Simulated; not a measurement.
# PdH3Ba, PBEsol with spin-orbit coupling: a self-consistent calculation at fixed positions

Program: an electronic-structure code (development build), plane waves with its own PAW datasets. The cell is a known structure type with other elements put in, then strained and with its atoms displaced. It was generated, and needn't be a real material.

## Input

Lengths are in Å, energies in eV and positions fractional. Keys for the starting density, mixing and convergence are left out.

```yaml
crystal:
  lattice:
    - [3.906872, -0.009496, 0.006508]
    - [-0.009496, 3.945435, -0.000475]
    - [0.006508, -0.000475, 3.933273]
  atoms:
    - { symbol: Pd, position: [0.983988, 0.984713, 0.986612], spin: 1, spin_axis: [0.11618, -0.90198, -0.41585] }
    - { symbol: H, position: [0.494032, 0.035214, 0.014652] }
    - { symbol: H, position: [0.964357, 0.474594, 0.00431] }
    - { symbol: H, position: [0.965922, 0.986276, 0.513904] }
    - { symbol: Ba, position: [0.504334, 0.514106, 0.487127] }
kpoints:
  mp_grid: { grid: [5, 5, 5], shift: [0.5, 0.0, 0.5] }
magnetization:
  noncollinear: true
  spin_orbit: true
scf:
  occupations: { method: gaussian, width: 0.0414 }
hamiltonian:
  pseudopotentials: { kind: paw_fr }
  xc: pbesol
basis:
  ecutwfc: 420
```

## Result

- Free energy: -12825.4245 eV per cell, -2565.0849 eV per atom (its zero depends on the PAW datasets)
- Energy extrapolated to zero smearing: -12825.4234 eV per cell
- Valence electrons: 31
- k-points at the start of the run: 125
- Spin: spinor wavefunctions, with every site's spin moment under 0.01 μB

Electrons near each atom are the smooth valence density's integral over a sphere (radii in Å: Pd 1.40, H 0.66, Ba 1.40). The spheres may overlap, only waves up to 11 Å⁻¹ are summed, and the values aren't ionic charges.

| Atom | Electrons |
|---|---|
| Pd 1 | 17.39 |
| H 2 | 0.62 |
| H 3 | 0.62 |
| H 4 | 0.63 |
| Ba 5 | 7.43 |

Long-wave Fourier components of the smooth valence density, as its integral over the cell times exp(-iG·r), in electrons:

| h k l | d, Å | Re | Im |
|---|---|---|---|
| 0 1 0 | 3.945 | 9.51 | 1.56 |
| 0 0 1 | 3.933 | 9.49 | 0.73 |
| 1 0 0 | 3.907 | 9.41 | 1.85 |
| 0 1 -1 | 2.786 | 13.2 | -0.68 |
| 0 1 1 | 2.785 | 13.0 | 1.66 |
| 1 -1 0 | 2.783 | 13.2 | 0.11 |
| 1 0 1 | 2.776 | 13.0 | 2.24 |
| 1 1 0 | 2.769 | 12.9 | 1.87 |
| 1 0 -1 | 2.767 | 13.1 | -0.25 |
| 1 -1 1 | 2.274 | 5.49 | 0.42 |
| 1 -1 -1 | 2.269 | 5.51 | -0.99 |
| 1 1 1 | 2.267 | 5.21 | 2.34 |
| 1 1 -1 | 2.262 | 5.54 | 0.95 |
| 0 2 0 | 1.973 | 9.08 | 1.27 |

This state isn't known to be the ground state.
